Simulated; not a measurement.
# Ca3Lu3Pb3, r2SCAN: a self-consistent calculation at fixed positions

Program: an electronic-structure code (development build), plane waves with its own PAW datasets. The cell is a known structure type with other elements put in, at an estimated volume. It was generated, and needn't be a real material.

## Input

Lengths are in Å, energies in eV and positions fractional. Keys for the starting density, mixing and convergence are left out.

```yaml
crystal:
  lattice:
    - [2.602839, 4.508246, 0.0]
    - [-2.602839, 4.508246, 0.0]
    - [0.0, 0.0, 11.597487]
  atoms:
    - { symbol: Ca, position: [0.0, 0.0, 0.3342] }
    - { symbol: Ca, position: [0.0, 0.0, 0.6658] }
    - { symbol: Ca, position: [0.0, 0.0, 0.0] }
    - { symbol: Lu, position: [0.6667, 0.6666, 0.208] }
    - { symbol: Lu, position: [0.6666, 0.6667, 0.792] }
    - { symbol: Lu, position: [0.3333, 0.3334, 0.5] }
    - { symbol: Pb, position: [0.3333, 0.3334, 0.1533] }
    - { symbol: Pb, position: [0.3334, 0.3333, 0.8467] }
    - { symbol: Pb, position: [0.6667, 0.6666, 0.5] }
kpoints:
  mp_grid: { grid: [4, 4, 2], shift: [0.0, 0.0, 0.5] }
magnetization:
  spin_polarized: false
scf:
  occupations: { method: fermi_dirac, width: 0.0405 }
  lower_state_search: "off"
hamiltonian:
  pseudopotentials: { kind: paw }
  xc: r2scan
basis:
  ecutwfc: 500
```

## Result

- Free energy: -85461.7702 eV per cell, -9495.7522 eV per atom (its zero depends on the PAW datasets)
- Energy extrapolated to zero smearing: -85461.7491 eV per cell
- Valence electrons: 147
- k-points at the start of the run: 16
- Spin: not polarised

Electrons near each atom are the smooth valence density's integral over a sphere (radii in Å: Ca 1.40, Lu 1.40, Pb 1.40). The spheres may overlap, only waves up to 11 Å⁻¹ are summed, and the values aren't ionic charges.

| Atom | Electrons |
|---|---|
| Ca 1 | 8.43 |
| Ca 2 | 8.43 |
| Ca 3 | 8.34 |
| Lu 4 | 22.79 |
| Lu 5 | 22.79 |
| Lu 6 | 22.80 |
| Pb 7 | 12.18 |
| Pb 8 | 12.18 |
| Pb 9 | 12.24 |

Long-wave Fourier components of the smooth valence density, as its integral over the cell times exp(-iG·r), in electrons:

| h k l | d, Å | Re | Im |
|---|---|---|---|
| 0 0 1 | 11.598 | -9.74 | 0.00 |
| 0 0 2 | 5.799 | -12.4 | 0.00 |
| 0 1 0 | 4.508 | -24.6 | 8.76 |
| 1 0 0 | 4.508 | -24.6 | 8.76 |
| 1 1 0 | 4.508 | -24.6 | -8.76 |
| 0 1 1 | 4.202 | 4.03 | 7.95 |
| 0 1 -1 | 4.202 | 4.04 | 7.92 |
| 1 0 1 | 4.202 | 4.02 | 7.92 |
| 1 0 -1 | 4.202 | 4.01 | 7.95 |
| 1 1 1 | 4.202 | 4.02 | -7.94 |
| 1 1 -1 | 4.202 | 4.02 | -7.94 |
| 0 0 3 | 3.866 | -54.6 | 0.00 |
| 0 1 2 | 3.559 | 5.56 | -31.0 |
| 0 1 -2 | 3.559 | 5.56 | -31.1 |

This state isn't known to be the ground state.
